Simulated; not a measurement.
# Se4Ga2Cd, PBE: a self-consistent calculation at fixed positions

Program: an electronic-structure code (development build), plane waves with its own PAW datasets. The cell is strained, with displaced atoms. It was generated, and needn't be a real material.

## Input

Lengths are in Å, energies in eV and positions fractional. Keys for the starting density, mixing and convergence are left out.

```yaml
crystal:
  lattice:
    - [0.03356, 5.59861, 0.017602]
    - [5.625807, 0.03356, -0.025972]
    - [2.853946, 2.799642, -5.244362]
  atoms:
    - { symbol: Se, position: [0.377265, 0.382694, 0.745298] }
    - { symbol: Se, position: [0.60933, 0.138006, 0.259222] }
    - { symbol: Se, position: [0.865538, 0.877906, 0.74402] }
    - { symbol: Se, position: [0.117317, 0.618133, 0.260839] }
    - { symbol: Ga, position: [0.740817, 0.253554, 0.502225] }
    - { symbol: Ga, position: [0.490282, 0.500066, 0.999128] }
    - { symbol: Cd, position: [0.999086, 0.990506, 0.012038] }
kpoints:
  mp_grid: { grid: [4, 4, 4], shift: [0.0, 0.0, 0.5] }
magnetization:
  spin_polarized: false
scf:
  occupations: { method: fermi_dirac }
  lower_state_search: "off"
hamiltonian:
  pseudopotentials: { kind: paw }
  xc: pbe
basis:
  ecutwfc: 420
```

## Result

- Free energy: -37699.8058 eV per cell, -5385.6865 eV per atom (its zero depends on the PAW datasets)
- Energy extrapolated to zero smearing: -37699.8058 eV per cell
- Valence electrons: 110
- k-points at the start of the run: 32
- Spin: not polarised

Electrons near each atom are the smooth valence density's integral over a sphere (radii in Å: Se 1.40, Ga 1.40, Cd 1.40). The spheres may overlap, only waves up to 11 Å⁻¹ are summed, and the values aren't ionic charges.

| Atom | Electrons |
|---|---|
| Se 1 | 15.23 |
| Se 2 | 15.22 |
| Se 3 | 15.19 |
| Se 4 | 15.28 |
| Ga 5 | 12.39 |
| Ga 6 | 12.31 |
| Cd 7 | 19.11 |

Long-wave Fourier components of the smooth valence density, as its integral over the cell times exp(-iG·r), in electrons:

| h k l | d, Å | Re | Im |
|---|---|---|---|
| 0 0 1 | 5.240 | 14.4 | -1.04 |
| 0 1 1 | 4.976 | 4.92 | 11.5 |
| 1 0 0 | 4.951 | 4.11 | 10.6 |
| 0 1 0 | 4.937 | 4.12 | -10.8 |
| 1 0 1 | 4.925 | 5.02 | -13.1 |
| 1 1 1 | 3.992 | 15.5 | -0.51 |
| 1 -1 0 | 3.945 | 15.6 | -1.95 |
| 1 1 2 | 3.179 | 32.2 | -45.6 |
| 1 1 0 | 3.172 | 31.5 | 47.0 |
| 1 -1 -1 | 3.168 | 36.5 | -43.1 |
| 1 -1 1 | 3.135 | 29.5 | 44.1 |
| 0 1 2 | 2.980 | 5.22 | -9.82 |
| 1 0 -1 | 2.972 | 5.87 | -7.99 |
| 0 1 -1 | 2.955 | 5.59 | 9.84 |

This state isn't known to be the ground state.
